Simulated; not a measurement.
# AuFeO2, a composed functional: a self-consistent calculation at fixed positions

Program: an electronic-structure code (development build), plane waves with its own PAW datasets. The cell is a known structure type with other elements put in, then strained and with its atoms displaced. It was generated, and needn't be a real material.

## Input

Lengths are in Å, energies in eV and positions fractional. Keys for the starting density, mixing and convergence are left out.

```yaml
crystal:
  lattice:
    - [0.853365, -3.122254, 0.053064]
    - [-0.05295, 1.701856, -2.764551]
    - [5.407028, 3.029651, 0.012773]
  atoms:
    - { symbol: Au, position: [0.000367, 0.040953, 0.020237] }
    - { symbol: Fe, position: [0.484527, 0.451907, 0.497969], spin: 4.0 }
    - { symbol: O, position: [0.059014, 0.85429, 0.310809] }
    - { symbol: O, position: [0.940415, 0.126698, 0.660997] }
kpoints:
  mp_grid: { grid: [7, 7, 3], shift: [0, 0, 0] }
magnetization:
  spin_polarized: true
scf:
  occupations: { method: fermi_dirac }
hamiltonian:
  pseudopotentials: { kind: paw }
  xc: { exchange: pbesol, correlation: pbesol, exx: { coeff: 0.259 } }
basis:
  ecutwfc: 420
```

## Result

- Free energy: -18628.1020 eV per cell, -4657.0255 eV per atom (its zero depends on the PAW datasets)
- Energy extrapolated to zero smearing: -18628.1019 eV per cell
- Valence electrons: 47
- k-points at the start of the run: 74
- Spin: collinear
- Total spin moment of the cell: about 5.0 μB

Electrons near each atom are the smooth valence density's integral over a sphere (radii in Å: Au 1.40, Fe 1.40, O 0.95). The spheres may overlap, only waves up to 11 Å⁻¹ are summed, and the values aren't ionic charges. The spin moments are the program's own, from other spheres that don't overlap.

| Atom | Electrons | Spin moment, μB |
|---|---|---|
| Au 1 | 18.34 | 0.06 |
| Fe 2 | 15.30 | 3.92 |
| O 3 | 5.88 | 0.25 |
| O 4 | 5.69 | 0.29 |

Long-wave Fourier components of the smooth valence density, as its integral over the cell times exp(-iG·r), in electrons:

| h k l | d, Å | Re | Im |
|---|---|---|---|
| 0 0 1 | 5.957 | -2.77 | -2.73 |
| 0 0 2 | 2.979 | 17.4 | -3.61 |
| 1 -1 -1 | 2.781 | 5.42 | 5.47 |
| 0 1 0 | 2.740 | 5.74 | -5.53 |
| 1 0 0 | 2.731 | 7.97 | -1.04 |
| 1 -1 0 | 2.720 | 23.3 | 0.38 |
| 0 1 1 | 2.630 | 22.2 | -0.19 |
| 1 0 -1 | 2.625 | 19.5 | 2.21 |
| 0 1 -1 | 2.368 | 11.0 | 1.78 |
| 1 0 1 | 2.360 | 13.0 | -0.62 |
| 1 -1 -2 | 2.359 | 10.3 | 3.87 |
| 1 -1 1 | 2.251 | -7.55 | 2.65 |
| 0 1 2 | 2.171 | -7.97 | -8.42 |
| 1 0 -2 | 2.170 | -6.59 | 2.37 |

This state isn't known to be the ground state.
